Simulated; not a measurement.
# NaBr6YCs2, r2SCAN: a self-consistent calculation at fixed positions

Program: an electronic-structure code (development build), plane waves with its own PAW datasets. The cell is strained, with displaced atoms. It was generated, and needn't be a real material.

## Input

Lengths are in Å, energies in eV and positions fractional. Keys for the starting density, mixing and convergence are left out.

```yaml
crystal:
  lattice:
    - [0.044922, 5.594158, 5.665564]
    - [5.658407, 0.041647, 5.668839]
    - [5.685155, 5.624181, 0.014899]
  atoms:
    - { symbol: Na, position: [0.499582, 0.503816, 0.491893] }
    - { symbol: Br, position: [0.755779, 0.251717, 0.23927] }
    - { symbol: Br, position: [0.244666, 0.759733, 0.248329] }
    - { symbol: Br, position: [0.234814, 0.754439, 0.757647] }
    - { symbol: Br, position: [0.751368, 0.24147, 0.74744] }
    - { symbol: Br, position: [0.241596, 0.245014, 0.750312] }
    - { symbol: Br, position: [0.769398, 0.739706, 0.242418] }
    - { symbol: "Y", position: [0.984634, 0.997988, 0.013342] }
    - { symbol: Cs, position: [0.252068, 0.249939, 0.25113] }
    - { symbol: Cs, position: [0.744952, 0.748465, 0.754544] }
kpoints:
  mp_grid: { grid: [3, 3, 3], shift: [0.5, 0.5, 0.5] }
magnetization:
  spin_polarized: false
scf:
  occupations: { method: fermi_dirac }
  lower_state_search: "off"
hamiltonian:
  pseudopotentials: { kind: paw }
  xc: r2scan
total_charge: 1
basis:
  ecutwfc: 500
```

## Result

- Free energy: -33500.4005 eV per cell, -3350.0400 eV per atom (its zero depends on the PAW datasets)
- Energy extrapolated to zero smearing: -33500.2746 eV per cell
- Valence electrons: 79
- k-points at the start of the run: 14
- Spin: not polarised

Electrons near each atom are the smooth valence density's integral over a sphere (radii in Å: Na 1.40, Br 1.40, Y 1.40, Cs 1.40). The spheres may overlap, only waves up to 11 Å⁻¹ are summed, and the values aren't ionic charges.

| Atom | Electrons |
|---|---|
| Na 1 | 8.27 |
| Br 2 | 6.09 |
| Br 3 | 6.07 |
| Br 4 | 6.04 |
| Br 5 | 6.06 |
| Br 6 | 6.03 |
| Br 7 | 6.10 |
| Y 8 | 8.75 |
| Cs 9 | 6.65 |
| Cs 10 | 6.65 |

Long-wave Fourier components of the smooth valence density, as its integral over the cell times exp(-iG·r), in electrons:

| h k l | d, Å | Re | Im |
|---|---|---|---|
| 1 1 1 | 6.543 | 1.02 | -0.01 |
| 0 0 1 | 6.520 | 1.78 | -1.15 |
| 0 1 0 | 6.478 | 1.21 | 0.29 |
| 1 0 0 | 6.473 | 2.40 | 0.81 |
| 1 1 0 | 5.660 | 14.7 | 0.62 |
| 0 1 1 | 5.649 | 14.7 | 0.78 |
| 1 0 1 | 5.588 | 14.6 | 0.65 |
| 1 2 1 | 4.005 | 14.7 | -0.26 |
| 1 1 2 | 3.998 | 14.7 | -0.06 |
| 1 0 -1 | 3.992 | 14.7 | 1.44 |
| 2 1 1 | 3.981 | 14.7 | 1.23 |
| 0 1 -1 | 3.972 | 14.6 | 0.01 |
| 1 -1 0 | 3.948 | 14.6 | -0.45 |
| 1 2 2 | 3.419 | -2.29 | -0.65 |

This state isn't known to be the ground state.
